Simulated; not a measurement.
# Bi2K6, r2SCAN: a self-consistent calculation at fixed positions

Program: an electronic-structure code (development build), plane waves with its own PAW datasets. The cell is disordered. It was generated, and needn't be a real material.

## Input

Lengths are in Å, energies in eV and positions fractional. Keys for the starting density, mixing and convergence are left out.

```yaml
crystal:
  lattice:
    - [6.939438, -0.546724, 1.155584]
    - [0.585433, 7.580407, 0.290026]
    - [-0.20832, -1.086491, 7.505318]
  atoms:
    - { symbol: Bi, position: [0.026415, 0.456769, 0.194165] }
    - { symbol: Bi, position: [0.010491, 0.343189, 0.590682] }
    - { symbol: K, position: [0.329752, 0.642483, 0.82424] }
    - { symbol: K, position: [0.518592, 0.190891, 0.566806] }
    - { symbol: K, position: [0.882408, 0.841861, 0.666246] }
    - { symbol: K, position: [0.688377, 0.800295, 0.167035] }
    - { symbol: K, position: [0.174778, 0.00328, 0.24023] }
    - { symbol: K, position: [0.587997, 0.302404, 0.065201] }
kpoints:
  mp_grid: { grid: [3, 3, 3], shift: [0.0, 0.5, 0.5] }
magnetization:
  spin_polarized: false
scf:
  occupations: { method: fermi_dirac, width: 0.1021 }
  lower_state_search: "off"
hamiltonian:
  pseudopotentials: { kind: paw }
  xc: r2scan
basis:
  ecutwfc: 500
```

## Result

- Free energy: -34077.9363 eV per cell, -4259.7420 eV per atom (its zero depends on the PAW datasets)
- Energy extrapolated to zero smearing: -34077.8834 eV per cell
- Valence electrons: 84
- k-points at the start of the run: 14
- Spin: not polarised

Electrons near each atom are the smooth valence density's integral over a sphere (radii in Å: Bi 1.40, K 1.40). The spheres may overlap, only waves up to 11 Å⁻¹ are summed, and the values aren't ionic charges.

| Atom | Electrons |
|---|---|
| Bi 1 | 12.82 |
| Bi 2 | 12.82 |
| K 3 | 7.82 |
| K 4 | 7.83 |
| K 5 | 7.81 |
| K 6 | 7.83 |
| K 7 | 7.83 |
| K 8 | 7.82 |

Long-wave Fourier components of the smooth valence density, as the integral over the cell of the density times exp(-iG·r), in electrons:

| h k l | d, Å | Re | Im |
|---|---|---|---|
| 0 1 0 | 7.563 | -10.6 | -9.72 |
| 0 0 1 | 7.460 | -2.70 | -6.16 |
| 1 0 0 | 6.979 | 14.8 | 0.55 |
| 0 1 -1 | 5.627 | -3.43 | 10.5 |
| 1 0 1 | 5.519 | -10.2 | -4.37 |
| 1 1 0 | 5.183 | -13.8 | 1.68 |
| 1 -1 0 | 5.077 | -8.94 | 5.52 |
| 0 1 1 | 5.044 | -6.95 | 9.65 |
| 1 0 -1 | 4.758 | -10.4 | 4.67 |
| 1 -1 1 | 4.601 | -6.25 | -0.15 |
| 1 1 1 | 4.328 | -1.84 | 13.0 |
| 1 1 -1 | 4.189 | 17.7 | -9.54 |
| 1 -1 -1 | 3.884 | 7.35 | -2.72 |
| 0 2 0 | 3.782 | -7.08 | 16.4 |

This state isn't known to be the ground state.
